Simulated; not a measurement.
# NTh, PBE with spin-orbit coupling: a self-consistent calculation at fixed positions

Program: an electronic-structure code (development build), plane waves with its own PAW datasets. The cell is strained, with displaced atoms. It was generated, and needn't be a real material.

## Input

Lengths are in Å, energies in eV and positions fractional. Keys for the starting density, mixing and convergence are left out.

```yaml
crystal:
  lattice:
    - [-0.004068, 2.644577, 2.660944]
    - [2.556242, -0.006083, 2.662959]
    - [2.432149, 2.522499, 0.11801]
  atoms:
    - { symbol: "N", position: [0.014479, 0.949014, 0.018242] }
    - { symbol: Th, position: [0.552716, 0.527436, 0.479435] }
kpoints:
  mp_grid: { grid: [6, 6, 6], shift: [0.5, 0.5, 0.0] }
magnetization:
  noncollinear: true
  spin_orbit: true
scf:
  occupations: { method: methfessel_paxton, width: 0.0463 }
hamiltonian:
  pseudopotentials: { kind: paw_fr }
  xc: pbe
basis:
  ecutwfc: 420
```

## Result

- Free energy: -13693.6078 eV per cell, -6846.8039 eV per atom (its zero depends on the PAW datasets)
- Energy extrapolated to zero smearing: -13693.6078 eV per cell
- Valence electrons: 17
- k-points at the start of the run: 108
- Spin: spinor wavefunctions, with every site's spin moment under 0.01 μB

Electrons near each atom are the smooth valence density's integral over a sphere (radii in Å: N 1.02, Th 1.40). The spheres may overlap, only waves up to 11 Å⁻¹ are summed, and the values aren't ionic charges.

| Atom | Electrons |
|---|---|
| N 1 | 4.91 |
| Th 2 | 8.76 |

Long-wave Fourier components of the smooth valence density, as its integral over the cell times exp(-iG·r), in electrons:

| h k l | d, Å | Re | Im |
|---|---|---|---|
| 0 1 0 | 3.009 | -0.54 | 1.79 |
| 1 0 0 | 3.001 | -0.20 | 0.95 |
| 1 1 1 | 2.994 | -0.14 | 1.83 |
| 0 0 1 | 2.817 | -0.08 | -0.82 |
| 1 1 0 | 2.599 | 5.41 | -0.63 |
| 1 0 1 | 2.582 | 5.65 | -1.17 |
| 0 1 1 | 2.492 | 5.30 | 0.50 |
| 2 1 1 | 1.876 | 2.36 | -0.40 |
| 1 2 1 | 1.844 | 2.11 | 0.44 |
| 1 -1 0 | 1.841 | 2.22 | -0.81 |
| 0 1 -1 | 1.790 | 1.93 | 0.57 |
| 1 0 -1 | 1.756 | 1.89 | -0.13 |
| 1 1 2 | 1.748 | 1.91 | -0.07 |
| 2 2 1 | 1.595 | 1.07 | 0.47 |

This state isn't known to be the ground state.
